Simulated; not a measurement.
# Ti8Ho, r2SCAN: a self-consistent calculation at fixed positions

Program: an electronic-structure code (development build), plane waves with its own PAW datasets. The system is an isolated atom, molecule or cluster in a periodic box.

## Input

Lengths are in Å, energies in eV and positions fractional. Keys for the starting density, mixing and convergence are left out.

```yaml
crystal:
  lattice:
    - [14.90739, 0.0, 0.0]
    - [0.0, 12.264693, 0.0]
    - [0.0, 0.0, 14.199179]
  atoms:
    - { symbol: Ti, position: [0.501015358, 0.600148666, 0.51065532] }
    - { symbol: Ti, position: [0.323171369, 0.542318684, 0.48338883] }
    - { symbol: Ti, position: [0.474829948, 0.655817569, 0.702708751] }
    - { symbol: Ti, position: [0.537069903, 0.541311609, 0.338314592] }
    - { symbol: Ti, position: [0.678748395, 0.650941201, 0.552050785] }
    - { symbol: Ti, position: [0.283167736, 0.60403162, 0.669458096] }
    - { symbol: Ho, position: [0.465125581, 0.344182431, 0.448126184] }
    - { symbol: Ti, position: [0.372973002, 0.512282407, 0.297291249] }
    - { symbol: Ti, position: [0.716832264, 0.598136522, 0.354081463] }
kpoints:
  mp_grid: { grid: [1, 1, 1], shift: [0.0, 0.0, 0.0] }
magnetization:
  spin_polarized: false
scf:
  occupations: { method: fermi_dirac }
  lower_state_search: standard
hamiltonian:
  pseudopotentials: { kind: paw }
  xc: r2scan
basis:
  ecutwfc: 500
```

## Result

- Free energy: -31333.6866 eV per cell, -3481.5207 eV per atom (its zero depends on the PAW datasets)
- Energy extrapolated to zero smearing: -31333.0226 eV per cell
- Valence electrons: 117
- k-points at the start of the run: 1
- Spin: not polarised

Electrons near each atom are the smooth valence density's integral over a sphere (radii in Å: Ti 1.40, Ho 1.40). The spheres may overlap, only waves up to 11 Å⁻¹ are summed, and the values aren't ionic charges.

| Atom | Electrons |
|---|---|
| Ti 1 | 10.67 |
| Ti 2 | 10.59 |
| Ti 3 | 10.44 |
| Ti 4 | 10.75 |
| Ti 5 | 10.46 |
| Ti 6 | 10.48 |
| Ho 7 | 18.87 |
| Ti 8 | 10.63 |
| Ti 9 | 10.49 |

Long-wave Fourier components of the smooth valence density, as its integral over the cell times exp(-iG·r), in electrons:

| h k l | d, Å | Re | Im |
|---|---|---|---|
| 1 0 0 | 14.907 | -78.0 | -11.9 |
| 0 0 1 | 14.199 | -79.6 | -12.3 |
| 0 1 0 | 12.265 | -86.4 | 29.6 |
| 1 0 1 | 10.282 | 62.6 | 15.3 |
| 1 0 -1 | 10.282 | 44.7 | -5.86 |
| 1 1 0 | 9.471 | 48.9 | 0.85 |
| 1 -1 0 | 9.471 | 63.6 | 24.0 |
| 0 1 1 | 9.282 | 42.9 | 0.69 |
| 0 1 -1 | 9.282 | 72.2 | -30.1 |
| 1 1 1 | 7.879 | -23.1 | -6.09 |
| 1 1 -1 | 7.879 | -35.2 | -1.32 |
| 1 -1 1 | 7.879 | -65.2 | -31.7 |
| 1 -1 -1 | 7.879 | -27.9 | 13.9 |
| 2 0 0 | 7.454 | 15.1 | 17.5 |

This state isn't known to be the ground state.
